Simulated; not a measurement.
# Na2Al2H8Zn, a composed functional: a self-consistent calculation at fixed positions

Program: an electronic-structure code (development build), plane waves with its own PAW datasets. The cell is a crystal's, with a point defect. It was generated, and needn't be a real material.

## Input

Lengths are in Å, energies in eV and positions fractional. Keys for the starting density, mixing and convergence are left out.

```yaml
crystal:
  lattice:
    - [0.057458, 5.074252, 0.085982]
    - [4.975028, 0.057458, 0.055989]
    - [2.455038, 2.471863, -5.357598]
  atoms:
    - { symbol: Na, position: [0.345584, 0.140319, 0.762032] }
    - { symbol: Na, position: [0.631523, 0.879577, 0.249907] }
    - { symbol: Al, position: [0.880525, 0.643931, 0.723506] }
    - { symbol: Al, position: [0.12787, 0.394507, 0.240708] }
    - { symbol: H, position: [0.633985, 0.30553, 0.934562] }
    - { symbol: H, position: [0.825989, 0.428619, 0.407776] }
    - { symbol: H, position: [0.940983, 0.801929, 0.933791] }
    - { symbol: H, position: [0.288618, 0.142801, 0.420074] }
    - { symbol: H, position: [0.385555, 0.689356, 0.070654] }
    - { symbol: H, position: [0.193583, 0.552297, 0.576575] }
    - { symbol: H, position: [0.039417, 0.249466, 0.066538] }
    - { symbol: H, position: [0.702004, 0.823528, 0.596145] }
    - { symbol: Zn, position: [0.782049, 0.426293, 0.162581] }
kpoints:
  mp_grid: { grid: [4, 4, 4], shift: [0.0, 0.0, 0.0] }
magnetization:
  spin_polarized: false
scf:
  occupations: { method: tetrahedron }
  lower_state_search: "off"
hamiltonian:
  pseudopotentials: { kind: paw }
  xc: { exchange: rpbe, correlation: lyp }
basis:
  ecutwfc: 420
```

## Result

- Free energy: -7510.1354 eV per cell, -577.7027 eV per atom (its zero depends on the PAW datasets)
- Valence electrons: 44
- k-points at the start of the run: 36
- Spin: not polarised

Electrons near each atom are the smooth valence density's integral over a sphere (radii in Å: Na 1.40, Al 1.40, H 0.66, Zn 1.40). The spheres may overlap, only waves up to 11 Å⁻¹ are summed, and the values aren't ionic charges.

| Atom | Electrons |
|---|---|
| Na 1 | 8.28 |
| Na 2 | 8.41 |
| Al 3 | 2.39 |
| Al 4 | 2.84 |
| H 5 | 0.67 |
| H 6 | 0.77 |
| H 7 | 0.68 |
| H 8 | 0.67 |
| H 9 | 0.70 |
| H 10 | 0.71 |
| H 11 | 0.75 |
| H 12 | 0.76 |
| Zn 13 | 12.04 |

Long-wave Fourier components of the smooth valence density, as its integral over the cell times exp(-iG·r), in electrons:

| h k l | d, Å | Re | Im |
|---|---|---|---|
| 0 0 1 | 5.425 | 6.10 | -9.11 |
| 1 0 0 | 4.655 | -4.85 | 9.30 |
| 0 1 0 | 4.559 | -1.72 | -5.01 |
| 1 0 1 | 4.535 | 18.2 | 3.95 |
| 0 1 1 | 4.484 | 0.16 | 4.36 |
| 1 1 1 | 3.591 | -5.07 | -6.66 |
| 1 -1 0 | 3.512 | -3.66 | -6.63 |
| 1 1 0 | 3.051 | -12.4 | -8.43 |
| 1 0 -1 | 2.993 | -15.4 | 4.80 |
| 1 -1 -1 | 2.959 | -10.7 | -10.3 |
| 0 1 -1 | 2.956 | -8.22 | -8.43 |
| 1 1 2 | 2.941 | 6.02 | 1.22 |
| 1 -1 1 | 2.937 | 5.62 | 2.82 |
| 1 0 2 | 2.899 | 14.3 | -5.37 |

This state isn't known to be the ground state.
